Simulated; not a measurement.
# Ni4Te8, PBE with spin-orbit coupling: a self-consistent calculation at fixed positions

Program: an electronic-structure code (development build), plane waves with its own PAW datasets. The cell is a known structure type with other elements put in, at an estimated volume. It was generated, and needn't be a real material.

## Input

Lengths are in Å, energies in eV and positions fractional. Keys for the starting density, mixing and convergence are left out.

```yaml
crystal:
  lattice:
    - [6.379098, 0.0, 0.0]
    - [0.0, 6.379098, 0.0]
    - [0.0, 0.0, 6.379098]
  atoms:
    - { symbol: Ni, position: [0.0, 0.0, 0.0] }
    - { symbol: Ni, position: [0.5, 0.0, 0.5] }
    - { symbol: Ni, position: [0.5, 0.5, 0.0] }
    - { symbol: Ni, position: [0.0, 0.5, 0.5] }
    - { symbol: Te, position: [0.384, 0.384, 0.384] }
    - { symbol: Te, position: [0.116, 0.616, 0.884] }
    - { symbol: Te, position: [0.884, 0.116, 0.616] }
    - { symbol: Te, position: [0.616, 0.884, 0.116] }
    - { symbol: Te, position: [0.616, 0.616, 0.616] }
    - { symbol: Te, position: [0.884, 0.384, 0.116] }
    - { symbol: Te, position: [0.116, 0.884, 0.384] }
    - { symbol: Te, position: [0.384, 0.116, 0.884] }
kpoints:
  mp_grid: { grid: [3, 3, 3], shift: [0.5, 0.5, 0.5] }
magnetization:
  noncollinear: true
  spin_orbit: true
scf:
  occupations: { method: fermi_dirac }
hamiltonian:
  pseudopotentials: { kind: paw_fr }
  xc: pbe
basis:
  ecutwfc: 420
```

## Result

- Free energy: -79221.9905 eV per cell, -6601.8325 eV per atom (its zero depends on the PAW datasets)
- Energy extrapolated to zero smearing: -79221.8654 eV per cell
- Valence electrons: 200
- k-points at the start of the run: 4
- Spin: spinor wavefunctions, with every site's spin moment under 0.01 μB

Electrons near each atom are the smooth valence density's integral over a sphere (radii in Å: Ni 1.38, Te 1.40). The spheres may overlap, only waves up to 11 Å⁻¹ are summed, and the values aren't ionic charges.

| Atom | Electrons |
|---|---|
| Ni 1 | 17.63 |
| Ni 2 | 17.63 |
| Ni 3 | 17.63 |
| Ni 4 | 17.63 |
| Te 5 | 14.23 |
| Te 6 | 14.23 |
| Te 7 | 14.23 |
| Te 8 | 14.23 |
| Te 9 | 14.23 |
| Te 10 | 14.23 |
| Te 11 | 14.23 |
| Te 12 | 14.23 |

Long-wave Fourier components of the smooth valence density, as its integral over the cell times exp(-iG·r), in electrons:

| h k l | d, Å | Re | Im |
|---|---|---|---|
| 1 1 1 | 3.683 | 23.1 | 0.00 |
| 1 1 -1 | 3.683 | 23.1 | 0.00 |
| 1 -1 1 | 3.683 | 23.1 | 0.00 |
| 1 -1 -1 | 3.683 | 23.1 | 0.00 |
| 0 0 2 | 3.189 | 65.0 | 0.00 |
| 0 2 0 | 3.189 | 65.0 | 0.00 |
| 2 0 0 | 3.189 | 65.0 | 0.00 |
| 0 2 1 | 2.853 | 47.4 | 0.00 |
| 0 2 -1 | 2.853 | -47.4 | 0.00 |
| 1 0 2 | 2.853 | 47.4 | 0.00 |
| 1 0 -2 | 2.853 | -47.4 | 0.00 |
| 2 1 0 | 2.853 | 47.4 | 0.00 |
| 2 -1 0 | 2.853 | -47.4 | 0.00 |
| 1 1 2 | 2.604 | -32.4 | 0.00 |

This state isn't known to be the ground state.
